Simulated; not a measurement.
# OH2, r2SCAN: a self-consistent calculation at fixed positions

Program: an electronic-structure code (development build), plane waves with its own PAW datasets. The system is an isolated atom, molecule or cluster in a periodic box.

## Input

Lengths are in Å, energies in eV and positions fractional. Keys for the starting density, mixing and convergence are left out.

```yaml
crystal:
  lattice:
    - [11.749107, 0.0, 0.0]
    - [0.0, 10.817216, 0.0]
    - [0.0, 0.0, 10.405667]
  atoms:
    - { symbol: O, position: [0.496849032, 0.529672454, 0.504219396] }
    - { symbol: H, position: [0.566976899, 0.471398132, 0.511070804] }
    - { symbol: H, position: [0.433023101, 0.470327546, 0.488929196] }
kpoints:
  mp_grid: { grid: [1, 1, 1], shift: [0.0, 0.0, 0.0] }
magnetization:
  spin_polarized: false
scf:
  occupations: { method: fixed }
  lower_state_search: "off"
hamiltonian:
  pseudopotentials: { kind: paw }
  xc: r2scan
basis:
  ecutwfc: 500
```

## Result

- Free energy: -600.1990 eV per cell, -200.0663 eV per atom (its zero depends on the PAW datasets)
- Valence electrons: 8
- k-points at the start of the run: 1
- Spin: not polarised

Electrons near each atom are the smooth valence density's integral over a sphere (radii in Å: O 0.95, H 0.66). The spheres may overlap, only waves up to 11 Å⁻¹ are summed, and the values aren't ionic charges.

| Atom | Electrons |
|---|---|
| O 1 | 5.88 |
| H 2 | 0.88 |
| H 3 | 0.97 |

Long-wave Fourier components of the smooth valence density, as its integral over the cell times exp(-iG·r), in electrons:

| h k l | d, Å | Re | Im |
|---|---|---|---|
| 1 0 0 | 11.749 | -7.70 | -0.13 |
| 0 1 0 | 10.817 | -7.63 | 0.94 |
| 0 0 1 | 10.406 | -7.71 | 0.17 |
| 1 1 0 | 7.958 | 7.36 | -0.82 |
| 1 -1 0 | 7.958 | 7.32 | 1.06 |
| 1 0 1 | 7.790 | 7.40 | -0.04 |
| 1 0 -1 | 7.790 | 7.44 | 0.29 |
| 0 1 1 | 7.499 | 7.32 | -1.07 |
| 0 1 -1 | 7.499 | 7.37 | -0.75 |
| 1 1 1 | 6.321 | -7.05 | 0.95 |
| 1 1 -1 | 6.321 | -7.14 | 0.62 |
| 1 -1 1 | 6.321 | -7.06 | -0.87 |
| 1 -1 -1 | 6.321 | -7.05 | -1.17 |
| 2 0 0 | 5.875 | 6.88 | 0.23 |

This state isn't known to be the ground state.
